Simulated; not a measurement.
# F3TlMn, a composed functional: a self-consistent calculation at fixed positions

Program: an electronic-structure code (development build), plane waves with its own PAW datasets. The cell is a known structure type with other elements put in, then strained and with its atoms displaced. It was generated, and needn't be a real material.

## Input

Lengths are in Å, energies in eV and positions fractional. Keys for the starting density, mixing and convergence are left out.

```yaml
crystal:
  lattice:
    - [4.080046, 0.059279, 0.039395]
    - [0.059279, 4.047801, -0.009785]
    - [0.039395, -0.009785, 3.990773]
  atoms:
    - { symbol: F, position: [0.487059, 0.028819, 0.022873] }
    - { symbol: F, position: [0.982188, 0.474045, 0.989869] }
    - { symbol: F, position: [0.982243, 0.992934, 0.501849] }
    - { symbol: Tl, position: [0.450831, 0.567384, 0.486376] }
    - { symbol: Mn, position: [0.023518, 0.967324, 0.994647], spin: 4.5 }
kpoints:
  mp_grid: { grid: [3, 3, 3], shift: [0, 0, 0] }
magnetization:
  spin_polarized: true
scf:
  occupations: { method: fermi_dirac, width: 0.1116 }
hamiltonian:
  pseudopotentials: { kind: paw }
  xc: { exchange: pbe, correlation: pbe, exx: { coeff: 0.139 } }
basis:
  ecutwfc: 420
```

## Result

The hybrid ran on the mesh above. Its free energy and density were then corrected to a 5×5×5 mesh, by adding the change that a PBE run showed between the two meshes.

- Free energy: -17769.9048 eV per cell, -3553.9810 eV per atom (its zero depends on the PAW datasets)
- Valence electrons: 49
- k-points at the start of the run: 14
- Spin: collinear
- Total spin moment of the cell: about 5.0 μB

Electrons near each atom are the smooth valence density's integral over a sphere (radii in Å: F 0.96, Tl 1.40, Mn 1.40). The spheres may overlap, only waves up to 11 Å⁻¹ are summed, and the values aren't ionic charges. The spin moments are the program's own, from other spheres that don't overlap.

| Atom | Electrons | Spin moment, μB |
|---|---|---|
| F 1 | 6.77 | 0.08 |
| F 2 | 6.77 | 0.08 |
| F 3 | 6.78 | 0.08 |
| Tl 4 | 11.19 | 0.00 |
| Mn 5 | 14.67 | 3.99 |

Long-wave Fourier components of the smooth valence density, as its integral over the cell times exp(-iG·r), in electrons:

| h k l | d, Å | Re | Im |
|---|---|---|---|
| 1 0 0 | 4.078 | 9.38 | -3.59 |
| 0 1 0 | 4.046 | 9.64 | 4.21 |
| 0 0 1 | 3.990 | 9.10 | -0.76 |
| 1 1 0 | 2.915 | 11.6 | -0.27 |
| 1 0 1 | 2.881 | 10.7 | 2.12 |
| 0 1 -1 | 2.849 | 10.3 | -2.49 |
| 0 1 1 | 2.834 | 10.4 | -2.87 |
| 1 -1 0 | 2.831 | 9.06 | 0.11 |
| 1 0 -1 | 2.825 | 11.0 | -1.96 |
| 1 1 1 | 2.365 | -10.0 | -0.15 |
| 1 1 -1 | 2.343 | -10.0 | -0.76 |
| 1 -1 1 | 2.328 | -9.04 | -7.29 |
| 1 -1 -1 | 2.290 | -9.25 | -7.87 |
| 2 0 0 | 2.039 | 22.8 | 2.51 |

This state isn't known to be the ground state.
